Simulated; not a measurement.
# H4RhNa2, a composed functional: a self-consistent calculation at fixed positions

Program: an electronic-structure code (development build), plane waves with its own PAW datasets. The cell is a known structure type with other elements put in, then strained and with its atoms displaced. It was generated, and needn't be a real material.

## Input

Lengths are in Å, energies in eV and positions fractional. Keys for the starting density, mixing and convergence are left out.

```yaml
crystal:
  lattice:
    - [-2.386048, 2.452448, 3.389445]
    - [2.362359, -2.50222, 3.409658]
    - [2.58886, 2.705032, -3.428018]
  atoms:
    - { symbol: H, position: [0.142455, 0.185121, 0.373213] }
    - { symbol: H, position: [0.217345, 0.791719, 0.986735] }
    - { symbol: H, position: [0.796482, 0.817904, 0.588961] }
    - { symbol: H, position: [0.807185, 0.179948, 0.970054] }
    - { symbol: Rh, position: [0.966281, 0.024406, 0.019756] }
    - { symbol: Na, position: [0.753715, 0.255414, 0.518506] }
    - { symbol: Na, position: [0.280431, 0.731986, 0.520651] }
kpoints:
  mp_grid: { grid: [5, 5, 5], shift: [0.0, 0.5, 0.0] }
magnetization:
  spin_polarized: false
scf:
  occupations: { method: fermi_dirac, width: 0.0455 }
  lower_state_search: "off"
hamiltonian:
  pseudopotentials: { kind: paw }
  xc: { exchange: r2scan, correlation: pbe }
basis:
  ecutwfc: 500
```

## Result

- Free energy: -9451.1242 eV per cell, -1350.1606 eV per atom (its zero depends on the PAW datasets)
- Energy extrapolated to zero smearing: -9451.1123 eV per cell
- Valence electrons: 39
- k-points at the start of the run: 63
- Spin: not polarised

Electrons near each atom are the smooth valence density's integral over a sphere (radii in Å: H 0.66, Rh 1.40, Na 1.40). The spheres may overlap, only waves up to 11 Å⁻¹ are summed, and the values aren't ionic charges.

| Atom | Electrons |
|---|---|
| H 1 | 1.01 |
| H 2 | 0.67 |
| H 3 | 0.73 |
| H 4 | 1.52 |
| Rh 5 | 17.45 |
| Na 6 | 8.30 |
| Na 7 | 8.31 |

Long-wave Fourier components of the smooth valence density, as its integral over the cell times exp(-iG·r), in electrons:

| h k l | d, Å | Re | Im |
|---|---|---|---|
| 0 1 -1 | 4.131 | 15.3 | -0.30 |
| 1 0 0 | 4.074 | 12.9 | 3.00 |
| 1 0 -1 | 4.008 | 14.3 | 4.16 |
| 0 1 0 | 3.984 | 13.0 | -1.94 |
| 0 0 1 | 3.715 | -1.66 | 0.27 |
| 1 -1 0 | 3.428 | -2.31 | 6.87 |
| 1 1 -1 | 3.399 | 0.90 | 1.26 |
| 1 -1 1 | 2.572 | 18.8 | -1.33 |
| 1 1 -2 | 2.527 | 20.9 | 4.69 |
| 1 1 0 | 2.489 | 21.5 | -0.50 |
| 1 -1 -1 | 2.470 | 17.9 | 4.10 |
| 0 2 -1 | 2.420 | 20.4 | 0.57 |
| 2 0 -1 | 2.408 | 19.4 | 4.13 |
| 0 1 -2 | 2.241 | 6.20 | 0.56 |

This state isn't known to be the ground state.
